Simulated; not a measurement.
# Ag2S3SeFe2, r2SCAN: a self-consistent calculation at fixed positions

Program: an electronic-structure code (development build), plane waves with its own PAW datasets. The cell is a crystal's, with a point defect. It was generated, and needn't be a real material.

## Input

Lengths are in Å, energies in eV and positions fractional. Keys for the starting density, mixing and convergence are left out.

```yaml
crystal:
  lattice:
    - [0.144049, 5.808466, 0.006161]
    - [5.681623, 0.144049, 0.071403]
    - [2.847867, 2.970652, -5.150389]
  atoms:
    - { symbol: Ag, position: [0.982554, 0.987319, 0.01375] }
    - { symbol: Ag, position: [0.755809, 0.252163, 0.492467] }
    - { symbol: S, position: [0.380499, 0.419456, 0.737868] }
    - { symbol: S, position: [0.58047, 0.120343, 0.25354] }
    - { symbol: S, position: [0.886914, 0.827341, 0.760204] }
    - { symbol: Se, position: [0.181628, 0.624296, 0.242761] }
    - { symbol: Fe, position: [0.49584, 0.490616, 0.002928] }
    - { symbol: Fe, position: [0.242128, 0.736311, 0.51263] }
kpoints:
  mp_grid: { grid: [4, 4, 4], shift: [0.0, 0.0, 0.5] }
magnetization:
  spin_polarized: false
scf:
  occupations: { method: methfessel_paxton, width: 0.0193 }
  lower_state_search: "off"
hamiltonian:
  pseudopotentials: { kind: paw }
  xc: r2scan
total_charge: -1
basis:
  ecutwfc: 500
```

## Result

- Free energy: -32366.2091 eV per cell, -4045.7761 eV per atom (its zero depends on the PAW datasets)
- Energy extrapolated to zero smearing: -32366.2091 eV per cell
- Valence electrons: 105
- k-points at the start of the run: 32
- Spin: not polarised

Electrons near each atom are the smooth valence density's integral over a sphere (radii in Å: Ag 1.40, S 1.32, Se 1.40, Fe 1.40). The spheres may overlap, only waves up to 11 Å⁻¹ are summed, and the values aren't ionic charges.

| Atom | Electrons |
|---|---|
| Ag 1 | 18.15 |
| Ag 2 | 18.08 |
| S 3 | 5.49 |
| S 4 | 5.46 |
| S 5 | 5.48 |
| Se 6 | 15.40 |
| Fe 7 | 15.92 |
| Fe 8 | 15.99 |

Long-wave Fourier components of the smooth valence density, as its integral over the cell times exp(-iG·r), in electrons:

| h k l | d, Å | Re | Im |
|---|---|---|---|
| 0 0 1 | 5.188 | 0.47 | -10.6 |
| 1 0 0 | 5.067 | 5.31 | -6.82 |
| 1 0 1 | 5.062 | -6.54 | -3.80 |
| 0 1 0 | 5.032 | -7.55 | 6.57 |
| 0 1 1 | 4.927 | 6.44 | 7.10 |
| 1 1 1 | 4.163 | 8.26 | -0.73 |
| 1 -1 0 | 3.959 | -8.30 | 3.89 |
| 1 1 0 | 3.278 | 53.6 | 24.0 |
| 1 1 2 | 3.217 | 47.8 | -18.5 |
| 1 -1 1 | 3.173 | 52.8 | 16.4 |
| 1 -1 -1 | 3.123 | 45.2 | -17.4 |
| 0 1 -1 | 2.987 | -1.20 | -1.59 |
| 1 0 -1 | 2.973 | 7.49 | 2.55 |
| 1 0 2 | 2.969 | -4.51 | 9.29 |

This state isn't known to be the ground state.
